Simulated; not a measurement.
# Ti2S6Ba2, PBE: a self-consistent calculation at fixed positions

Program: an electronic-structure code (development build), plane waves with its own PAW datasets. The cell is strained, with displaced atoms. It was generated, and needn't be a real material.

## Input

Lengths are in Å, energies in eV and positions fractional. Keys for the starting density, mixing and convergence are left out.

```yaml
crystal:
  lattice:
    - [6.730096, -0.02023, -0.013395]
    - [-3.382568, 5.910895, -0.024936]
    - [-0.011495, -0.031347, 5.829731]
  atoms:
    - { symbol: Ti, position: [0.002168, 0.003273, 0.003433] }
    - { symbol: Ti, position: [0.000728, 0.999599, 0.498285] }
    - { symbol: S, position: [0.166865, 0.332564, 0.251383] }
    - { symbol: S, position: [0.827633, 0.16023, 0.747434] }
    - { symbol: S, position: [0.674933, 0.836917, 0.25435] }
    - { symbol: S, position: [0.83722, 0.672283, 0.750362] }
    - { symbol: S, position: [0.165711, 0.83482, 0.251986] }
    - { symbol: S, position: [0.324858, 0.1626, 0.746989] }
    - { symbol: Ba, position: [0.329589, 0.667635, 0.743601] }
    - { symbol: Ba, position: [0.666735, 0.331161, 0.249091] }
kpoints:
  mp_grid: { grid: [3, 3, 3], shift: [0.5, 0.5, 0.5] }
magnetization:
  spin_polarized: false
scf:
  occupations: { method: fermi_dirac }
  lower_state_search: "off"
hamiltonian:
  pseudopotentials: { kind: paw }
  xc: pbe
basis:
  ecutwfc: 420
```

## Result

- Free energy: -22327.6493 eV per cell, -2232.7649 eV per atom (its zero depends on the PAW datasets)
- Energy extrapolated to zero smearing: -22327.6325 eV per cell
- Valence electrons: 80
- k-points at the start of the run: 14
- Spin: not polarised

Electrons near each atom are the smooth valence density's integral over a sphere (radii in Å: Ti 1.40, S 1.32, Ba 1.40). The spheres may overlap, only waves up to 11 Å⁻¹ are summed, and the values aren't ionic charges.

| Atom | Electrons |
|---|---|
| Ti 1 | 11.14 |
| Ti 2 | 11.20 |
| S 3 | 5.37 |
| S 4 | 5.36 |
| S 5 | 5.40 |
| S 6 | 5.37 |
| S 7 | 5.38 |
| S 8 | 5.39 |
| Ba 9 | 7.30 |
| Ba 10 | 7.30 |

Long-wave Fourier components of the smooth valence density, as the integral over the cell of the density times exp(-iG·r), in electrons:

| h k l | d, Å | Re | Im |
|---|---|---|---|
| 0 1 0 | 5.900 | 18.9 | -0.05 |
| 1 -1 0 | 5.861 | 18.3 | -0.08 |
| 1 0 0 | 5.831 | 18.8 | -0.22 |
| 0 0 1 | 5.829 | -0.65 | -0.32 |
| 0 1 -1 | 4.169 | 2.69 | -0.30 |
| 1 0 -1 | 4.141 | -2.52 | 0.36 |
| 1 -1 1 | 4.137 | -2.41 | -0.56 |
| 1 -1 -1 | 4.129 | 2.48 | 0.22 |
| 0 1 1 | 4.125 | -2.77 | -0.51 |
| 1 0 1 | 4.105 | 2.68 | -0.10 |
| 1 -2 0 | 3.405 | 17.6 | 0.11 |
| 1 1 0 | 3.387 | 17.6 | 0.24 |
| 2 -1 0 | 3.365 | 17.5 | -0.22 |
| 0 2 0 | 2.950 | 3.40 | -0.27 |

This state isn't known to be the ground state.
